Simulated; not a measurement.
# Na3F8, r2SCAN: a self-consistent calculation at fixed positions

Program: an electronic-structure code (development build), plane waves with its own PAW datasets. The cell is a crystal's, with a point defect. It was generated, and needn't be a real material.

## Input

Lengths are in Å, energies in eV and positions fractional. Keys for the starting density, mixing and convergence are left out.

```yaml
crystal:
  lattice:
    - [-0.011467, 5.530188, -0.005508]
    - [5.481467, -0.011467, 0.009625]
    - [2.725389, 2.764861, -5.51097]
  atoms:
    - { symbol: Na, position: [0.800212, 0.249233, 0.436595] }
    - { symbol: Na, position: [0.30111, 0.772115, 0.471143] }
    - { symbol: F, position: [0.326037, 0.359442, 0.768547] }
    - { symbol: F, position: [0.357163, 0.900061, 0.796888] }
    - { symbol: F, position: [0.931841, 0.870105, 0.76796] }
    - { symbol: F, position: [0.919112, 0.308621, 0.796733] }
    - { symbol: F, position: [0.653756, 0.134493, 0.219511] }
    - { symbol: F, position: [0.65244, 0.660856, 0.219645] }
    - { symbol: F, position: [0.069808, 0.649426, 0.264717] }
    - { symbol: F, position: [0.129663, 0.108398, 0.23714] }
    - { symbol: Na, position: [0.52643, 0.523412, 0.004374] }
kpoints:
  mp_grid: { grid: [4, 4, 3], shift: [0.0, 0.0, 0.5] }
magnetization:
  spin_polarized: false
scf:
  occupations: { method: cold, width: 0.0274 }
  lower_state_search: "off"
hamiltonian:
  pseudopotentials: { kind: paw }
  xc: r2scan
basis:
  ecutwfc: 500
```

## Result

- Free energy: -10932.0353 eV per cell, -993.8214 eV per atom (its zero depends on the PAW datasets)
- Energy extrapolated to zero smearing: -10932.0349 eV per cell
- Valence electrons: 83
- k-points at the start of the run: 26
- Spin: not polarised

Electrons near each atom are the smooth valence density's integral over a sphere (radii in Å: Na 1.40, F 0.96). The spheres may overlap, only waves up to 11 Å⁻¹ are summed, and the values aren't ionic charges.

| Atom | Electrons |
|---|---|
| Na 1 | 8.38 |
| Na 2 | 8.31 |
| F 3 | 6.41 |
| F 4 | 6.43 |
| F 5 | 6.44 |
| F 6 | 6.38 |
| F 7 | 6.50 |
| F 8 | 6.49 |
| F 9 | 6.46 |
| F 10 | 6.48 |
| Na 11 | 8.28 |

Long-wave Fourier components of the smooth valence density, as its integral over the cell times exp(-iG·r), in electrons:

| h k l | d, Å | Re | Im |
|---|---|---|---|
| 0 0 1 | 5.513 | 0.61 | -5.25 |
| 1 0 1 | 4.947 | 1.19 | 3.84 |
| 1 0 0 | 4.939 | -0.27 | -0.50 |
| 0 1 0 | 4.915 | -1.17 | 0.40 |
| 0 1 1 | 4.902 | -4.40 | 0.43 |
| 1 -1 0 | 3.901 | -5.02 | 2.00 |
| 1 1 1 | 3.885 | -6.88 | -2.54 |
| 1 -1 1 | 3.190 | 16.3 | 1.70 |
| 1 -1 -1 | 3.179 | 21.1 | -6.65 |
| 1 1 0 | 3.177 | 17.7 | -7.74 |
| 1 1 2 | 3.174 | 22.5 | -0.77 |
| 1 0 2 | 3.064 | -11.0 | 6.32 |
| 1 0 -1 | 3.058 | -15.2 | 1.32 |
| 0 1 -1 | 3.058 | -8.09 | -1.42 |

This state isn't known to be the ground state.
